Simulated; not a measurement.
# S8Pd2P2Na2, r2SCAN: a self-consistent calculation at fixed positions

Program: an electronic-structure code (development build), plane waves with its own PAW datasets. The cell is a slab in vacuum. It was generated, and needn't be a real material.

## Input

Lengths are in Å, energies in eV and positions fractional. Keys for the starting density, mixing and convergence are left out.

```yaml
crystal:
  lattice:
    - [7.426668, 0.0, 0.0]
    - [-0.022496, -7.114, 0.0]
    - [0.0, 0.0, 22.90393101]
  atoms:
    - { symbol: S, position: [0.989505, 0.7004, 0.60025402] }
    - { symbol: S, position: [0.423066, 0.89549, 0.59418476] }
    - { symbol: S, position: [0.268044, 0.441606, 0.59506648] }
    - { symbol: S, position: [0.748064, 0.217889, 0.59048528] }
    - { symbol: S, position: [0.899263, 0.395852, 0.4791965] }
    - { symbol: S, position: [0.463548, 0.233604, 0.487898] }
    - { symbol: S, position: [0.210029, 0.722887, 0.47557072] }
    - { symbol: S, position: [0.742037, 0.937519, 0.4823504] }
    - { symbol: Pd, position: [0.576772, 0.079389, 0.4081999] }
    - { symbol: Pd, position: [0.092494, 0.587748, 0.39974598] }
    - { symbol: P, position: [0.116775, 0.535321, 0.54054654] }
    - { symbol: P, position: [0.601949, 0.073317, 0.53339258] }
    - { symbol: Na, position: [0.580192, 0.550052, 0.54289952] }
    - { symbol: Na, position: [0.08931, 0.081236, 0.54461319] }
kpoints:
  mp_grid: { grid: [3, 3, 1], shift: [0.0, 0.5, 0.0] }
magnetization:
  spin_polarized: false
scf:
  occupations: { method: fermi_dirac }
hamiltonian:
  pseudopotentials: { kind: paw }
  xc: r2scan
basis:
  ecutwfc: 500
```

## Result

- Free energy: -25712.7402 eV per cell, -1836.6243 eV per atom (its zero depends on the PAW datasets)
- Energy extrapolated to zero smearing: -25712.6666 eV per cell
- Valence electrons: 112
- k-points at the start of the run: 5
- Spin: not polarised

Electrons near each atom are the smooth valence density's integral over a sphere (radii in Å: S 1.32, Pd 1.40, P 1.39, Na 1.40). The spheres may overlap, only waves up to 11 Å⁻¹ are summed, and the values aren't ionic charges.

| Atom | Electrons |
|---|---|
| S 1 | 5.34 |
| S 2 | 5.15 |
| S 3 | 5.65 |
| S 4 | 5.45 |
| S 5 | 5.10 |
| S 6 | 5.77 |
| S 7 | 5.51 |
| S 8 | 5.74 |
| Pd 9 | 17.24 |
| Pd 10 | 17.21 |
| P 11 | 5.68 |
| P 12 | 6.19 |
| Na 13 | 8.26 |
| Na 14 | 8.19 |

Long-wave Fourier components of the smooth valence density, as the integral over the cell of the density times exp(-iG·r), in electrons:

| h k l | d, Å | Re | Im |
|---|---|---|---|
| 0 0 1 | 22.904 | -99.2 | -2.41 |
| 0 0 2 | 11.452 | 65.9 | 3.29 |
| 0 0 3 | 7.635 | -25.2 | -1.49 |
| 1 0 0 | 7.427 | -1.22 | -2.04 |
| 0 1 0 | 7.114 | -1.42 | -1.58 |
| 1 0 1 | 7.064 | 2.14 | 0.73 |
| 1 0 -1 | 7.064 | 1.18 | 1.37 |
| 0 1 1 | 6.794 | 1.37 | 1.71 |
| 0 1 -1 | 6.794 | 0.09 | 2.83 |
| 1 0 2 | 6.231 | -3.68 | 1.64 |
| 1 0 -2 | 6.231 | -1.53 | 1.10 |
| 0 1 2 | 6.043 | -0.29 | -2.51 |
| 0 1 -2 | 6.043 | 2.04 | -5.22 |
| 0 0 4 | 5.726 | -8.77 | -3.26 |

This state isn't known to be the ground state.
